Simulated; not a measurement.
# Sr2Al2F8, a composed functional: a self-consistent calculation at fixed positions

Program: an electronic-structure code (development build), plane waves with its own PAW datasets. The cell is a known structure type with other elements put in, at an estimated volume. It was generated, and needn't be a real material.

## Input

Lengths are in Å, energies in eV and positions fractional. Keys for the starting density, mixing and convergence are left out.

```yaml
crystal:
  lattice:
    - [3.870212, 0.0, 0.0]
    - [1.935106, -7.121111, 0.0]
    - [0.0, 0.0, -5.542355]
  atoms:
    - { symbol: Sr, position: [0.34183, 0.31634, 0.95382] }
    - { symbol: Sr, position: [0.65817, 0.68366, 0.45382] }
    - { symbol: Al, position: [0.9165, 0.167, 0.4052] }
    - { symbol: Al, position: [0.0835, 0.833, 0.9052] }
    - { symbol: F, position: [0.8398, 0.3204, 0.687] }
    - { symbol: F, position: [0.1602, 0.6796, 0.187] }
    - { symbol: F, position: [0.0327, 0.9346, 0.5709] }
    - { symbol: F, position: [0.9673, 0.0654, 0.0709] }
    - { symbol: F, position: [0.7999, 0.4002, 0.2131] }
    - { symbol: F, position: [0.2001, 0.5998, 0.7131] }
    - { symbol: F, position: [0.4157, 0.1686, 0.387] }
    - { symbol: F, position: [0.5843, 0.8314, 0.887] }
kpoints:
  mp_grid: { grid: [5, 3, 3], shift: [0.0, 0.5, 0.0] }
magnetization:
  spin_polarized: false
scf:
  occupations: { method: fermi_dirac }
  lower_state_search: "off"
hamiltonian:
  pseudopotentials: { kind: paw }
  xc: { exchange: r2scan, correlation: pbesol }
basis:
  ecutwfc: 500
```

## Result

- Free energy: -14715.4740 eV per cell, -1226.2895 eV per atom (its zero depends on the PAW datasets)
- Energy extrapolated to zero smearing: -14715.4288 eV per cell
- Valence electrons: 82
- k-points at the start of the run: 16
- Spin: not polarised

Electrons near each atom are the smooth valence density's integral over a sphere (radii in Å: Sr 1.40, Al 1.40, F 0.96). The spheres may overlap, only waves up to 11 Å⁻¹ are summed, and the values aren't ionic charges.

| Atom | Electrons |
|---|---|
| Sr 1 | 8.08 |
| Sr 2 | 8.08 |
| Al 3 | 3.10 |
| Al 4 | 3.10 |
| F 5 | 6.81 |
| F 6 | 6.81 |
| F 7 | 6.82 |
| F 8 | 6.82 |
| F 9 | 6.82 |
| F 10 | 6.82 |
| F 11 | 6.81 |
| F 12 | 6.81 |

Long-wave Fourier components of the smooth valence density, as its integral over the cell times exp(-iG·r), in electrons:

| h k l | d, Å | Re | Im |
|---|---|---|---|
| 0 1 0 | 7.121 | -2.36 | 0.00 |
| 0 1 1 | 4.374 | -3.64 | -3.31 |
| 0 1 -1 | 4.374 | 3.64 | -3.31 |
| 1 0 0 | 3.735 | 6.61 | 0.00 |
| 1 1 0 | 3.735 | 6.61 | 0.00 |
| 0 2 0 | 3.561 | -10.0 | 0.00 |
| 1 0 1 | 3.097 | 1.49 | -2.99 |
| 1 0 -1 | 3.097 | -1.49 | -2.99 |
| 1 1 1 | 3.097 | -1.49 | 2.99 |
| 1 1 -1 | 3.097 | 1.49 | 2.99 |
| 1 2 0 | 3.000 | -1.55 | 0.00 |
| 1 -1 0 | 3.000 | -1.55 | 0.00 |
| 0 2 1 | 2.996 | -9.52 | 6.09 |
| 0 2 -1 | 2.996 | 9.52 | 6.09 |

This state isn't known to be the ground state.
